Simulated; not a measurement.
# Pb4Te4In4, a composed functional: a self-consistent calculation at fixed positions

Program: an electronic-structure code (development build), plane waves with its own PAW datasets. The cell is a known structure type with other elements put in, then strained and with its atoms displaced. It was generated, and needn't be a real material.

## Input

Lengths are in Å, energies in eV and positions fractional. Keys for the starting density, mixing and convergence are left out.

```yaml
crystal:
  lattice:
    - [7.672772, 0.105122, -0.024059]
    - [0.100631, 7.347898, 0.025558]
    - [-3.652169, -0.024974, 7.295923]
  atoms:
    - { symbol: Pb, position: [0.340168, 0.384452, 0.603538] }
    - { symbol: Pb, position: [0.668776, 0.887421, 0.895662] }
    - { symbol: Pb, position: [0.668266, 0.623041, 0.399322] }
    - { symbol: Pb, position: [0.338839, 0.112713, 0.106024] }
    - { symbol: Te, position: [0.808597, 0.354771, 0.067457] }
    - { symbol: Te, position: [0.192808, 0.856089, 0.440532] }
    - { symbol: Te, position: [0.174413, 0.63211, 0.917071] }
    - { symbol: Te, position: [0.807877, 0.141801, 0.569515] }
    - { symbol: In, position: [0.046789, 0.207118, 0.392718] }
    - { symbol: In, position: [0.961457, 0.688393, 0.098292] }
    - { symbol: In, position: [0.970836, 0.799765, 0.616701] }
    - { symbol: In, position: [0.044046, 0.30279, 0.894702] }
kpoints:
  mp_grid: { grid: [3, 3, 3], shift: [0.0, 0.0, 0.5] }
magnetization:
  spin_polarized: false
scf:
  occupations: { method: methfessel_paxton, width: 0.2391 }
  lower_state_search: "off"
hamiltonian:
  pseudopotentials: { kind: paw }
  xc: { exchange: { rpbe: 0.74, pbe: 0.26 }, correlation: pbe }
basis:
  ecutwfc: 420
```

## Result

- Free energy: -98026.7347 eV per cell, -8168.8946 eV per atom (its zero depends on the PAW datasets)
- Energy extrapolated to zero smearing: -98026.7348 eV per cell
- Valence electrons: 172
- k-points at the start of the run: 14
- Spin: not polarised

Electrons near each atom are the smooth valence density's integral over a sphere (radii in Å: Pb 1.40, Te 1.40, In 1.40). The spheres may overlap, only waves up to 11 Å⁻¹ are summed, and the values aren't ionic charges.

| Atom | Electrons |
|---|---|
| Pb 1 | 12.01 |
| Pb 2 | 12.00 |
| Pb 3 | 11.98 |
| Pb 4 | 12.01 |
| Te 5 | 14.21 |
| Te 6 | 14.17 |
| Te 7 | 14.31 |
| Te 8 | 14.17 |
| In 9 | 11.71 |
| In 10 | 11.72 |
| In 11 | 11.79 |
| In 12 | 11.76 |

Long-wave Fourier components of the smooth valence density, as its integral over the cell times exp(-iG·r), in electrons:

| h k l | d, Å | Re | Im |
|---|---|---|---|
| 0 1 0 | 7.346 | -1.36 | -0.61 |
| 0 0 1 | 7.284 | -0.23 | 3.08 |
| 1 0 0 | 6.848 | 41.0 | -0.39 |
| 1 0 -1 | 6.725 | 1.17 | -0.19 |
| 0 1 1 | 5.191 | -16.4 | -1.54 |
| 0 1 -1 | 5.154 | -12.3 | -0.82 |
| 1 1 0 | 5.080 | -0.28 | 1.70 |
| 1 1 -1 | 5.012 | -1.71 | -0.57 |
| 1 -1 0 | 4.942 | -4.97 | -0.58 |
| 1 -1 -1 | 4.910 | -3.95 | 0.17 |
| 1 0 1 | 4.144 | 2.51 | 3.85 |
| 1 0 -2 | 4.063 | 4.05 | -0.44 |
| 2 0 -1 | 3.834 | 0.56 | -0.50 |
| 0 2 0 | 3.673 | -32.5 | -0.54 |

This state isn't known to be the ground state.
